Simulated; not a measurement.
# V2Cl2O2, a composed functional: a self-consistent calculation at fixed positions

Program: an electronic-structure code (development build), plane waves with its own PAW datasets. The cell is strained, with displaced atoms. It was generated, and needn't be a real material.

## Input

Lengths are in Å, energies in eV and positions fractional. Keys for the starting density, mixing and convergence are left out.

```yaml
crystal:
  lattice:
    - [3.855249, 0.045014, 0.016724]
    - [0.039298, 3.355202, -0.019094]
    - [0.034997, -0.045767, 7.988802]
  atoms:
    - { symbol: V, position: [0.958609, 0.513189, 0.089387], spin: 2.0 }
    - { symbol: V, position: [0.523705, 0.00685, 0.897464], spin: -2.0 }
    - { symbol: Cl, position: [0.951214, 0.006937, 0.320407] }
    - { symbol: Cl, position: [0.495323, 0.444854, 0.679191] }
    - { symbol: O, position: [0.025751, 0.009999, 0.954204] }
    - { symbol: O, position: [0.518682, 0.519602, 0.058583] }
kpoints:
  mp_grid: { grid: [3, 3, 1], shift: [0, 0, 0] }
magnetization:
  spin_polarized: true
scf:
  occupations: { method: fermi_dirac }
hamiltonian:
  pseudopotentials: { kind: paw }
  xc:
    exchange: pbe
    correlation: pbe
    exx: { coeff: 0.153, omega: 0.295 }
basis:
  ecutwfc: 420
```

## Result

The hybrid ran on the mesh above. Its free energy and density were then corrected to a 5×5×3 mesh, by adding the change that a PBE run showed between the two meshes.

- Free energy: -9123.9144 eV per cell, -1520.6524 eV per atom (its zero depends on the PAW datasets)
- Valence electrons: 52
- k-points at the start of the run: 5
- Spin: collinear
- Total spin moment of the cell: about 0.1 μB

Electrons near each atom are the smooth valence density's integral over a sphere (radii in Å: V 1.40, Cl 1.28, O 0.95). The spheres may overlap, only waves up to 11 Å⁻¹ are summed, and the values aren't ionic charges. The spin moments are the program's own, from other spheres that don't overlap.

| Atom | Electrons | Spin moment, μB |
|---|---|---|
| V 1 | 13.03 | 1.26 |
| V 2 | 12.47 | -1.46 |
| Cl 3 | 6.23 | -0.01 |
| Cl 4 | 6.25 | 0.01 |
| O 5 | 5.82 | 0.02 |
| O 6 | 5.84 | 0.00 |

Long-wave Fourier components of the smooth valence density, as its integral over the cell times exp(-iG·r), in electrons:

| h k l | d, Å | Re | Im |
|---|---|---|---|
| 0 0 1 | 7.988 | 25.0 | 0.30 |
| 0 0 2 | 3.994 | 8.95 | -0.05 |
| 1 0 0 | 3.854 | -0.43 | 4.93 |
| 1 0 1 | 3.484 | 2.58 | -12.0 |
| 1 0 -1 | 3.459 | -1.70 | 16.6 |
| 0 1 0 | 3.354 | 0.30 | -0.94 |
| 0 1 -1 | 3.106 | -2.23 | -4.77 |
| 0 1 1 | 3.080 | 1.51 | 7.05 |
| 1 0 2 | 2.786 | 2.30 | -4.06 |
| 1 0 -2 | 2.761 | 0.95 | 4.99 |
| 0 0 3 | 2.663 | 6.67 | -1.00 |
| 0 1 -2 | 2.583 | -1.53 | -21.5 |
| 1 1 0 | 2.560 | -1.48 | -0.10 |
| 0 1 2 | 2.554 | -0.14 | 23.3 |

This state isn't known to be the ground state.
